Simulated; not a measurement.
# Ga2P2, r2SCAN: a self-consistent calculation at fixed positions

Program: an electronic-structure code (development build), plane waves with its own PAW datasets. The cell is strained, with displaced atoms. It was generated, and needn't be a real material.

## Input

Lengths are in Å, energies in eV and positions fractional. Keys for the starting density, mixing and convergence are left out.

```yaml
crystal:
  lattice:
    - [-2.685862, 5.409417, 2.660881]
    - [2.685089, -0.012143, 2.684393]
    - [2.742416, 2.76772, -0.06947]
  atoms:
    - { symbol: Ga, position: [0.999635, 0.93476, 0.021306] }
    - { symbol: Ga, position: [0.499947, 0.508148, 0.913093] }
    - { symbol: P, position: [0.099587, 0.32135, 0.290973] }
    - { symbol: P, position: [0.650799, 0.875441, 0.208601] }
kpoints:
  mp_grid: { grid: [3, 6, 6], shift: [0.0, 0.5, 0.0] }
magnetization:
  spin_polarized: false
scf:
  occupations: { method: gaussian, width: 0.1066 }
  lower_state_search: "off"
hamiltonian:
  pseudopotentials: { kind: paw }
  xc: r2scan
basis:
  ecutwfc: 500
```

## Result

- Free energy: -9100.2727 eV per cell, -2275.0682 eV per atom (its zero depends on the PAW datasets)
- Energy extrapolated to zero smearing: -9100.2727 eV per cell
- Valence electrons: 36
- k-points at the start of the run: 54
- Spin: not polarised

Electrons near each atom are the smooth valence density's integral over a sphere (radii in Å: Ga 1.40, P 1.39). The spheres may overlap, only waves up to 11 Å⁻¹ are summed, and the values aren't ionic charges.

| Atom | Electrons |
|---|---|
| Ga 1 | 12.55 |
| Ga 2 | 12.11 |
| P 3 | 4.70 |
| P 4 | 4.78 |

Long-wave Fourier components of the smooth valence density, as its integral over the cell times exp(-iG·r), in electrons:

| h k l | d, Å | Re | Im |
|---|---|---|---|
| 1 0 0 | 6.224 | 0.88 | 0.94 |
| 1 0 1 | 3.349 | 1.04 | -5.89 |
| 0 1 0 | 3.275 | -0.19 | 3.84 |
| 0 1 1 | 3.265 | 1.00 | -1.60 |
| 0 0 1 | 3.219 | 17.4 | -0.53 |
| 1 -1 0 | 3.129 | 18.5 | 0.73 |
| 2 0 0 | 3.112 | 18.5 | -3.70 |
| 1 1 1 | 3.111 | 16.4 | 10.8 |
| 2 0 1 | 2.738 | 13.0 | 3.36 |
| 1 -1 -1 | 2.713 | 13.1 | -5.90 |
| 1 1 0 | 2.712 | 13.8 | 2.58 |
| 1 0 -1 | 2.536 | 0.52 | 6.08 |
| 2 -1 0 | 2.480 | -0.80 | -3.34 |
| 2 1 1 | 2.466 | 0.29 | -1.30 |

This state isn't known to be the ground state.
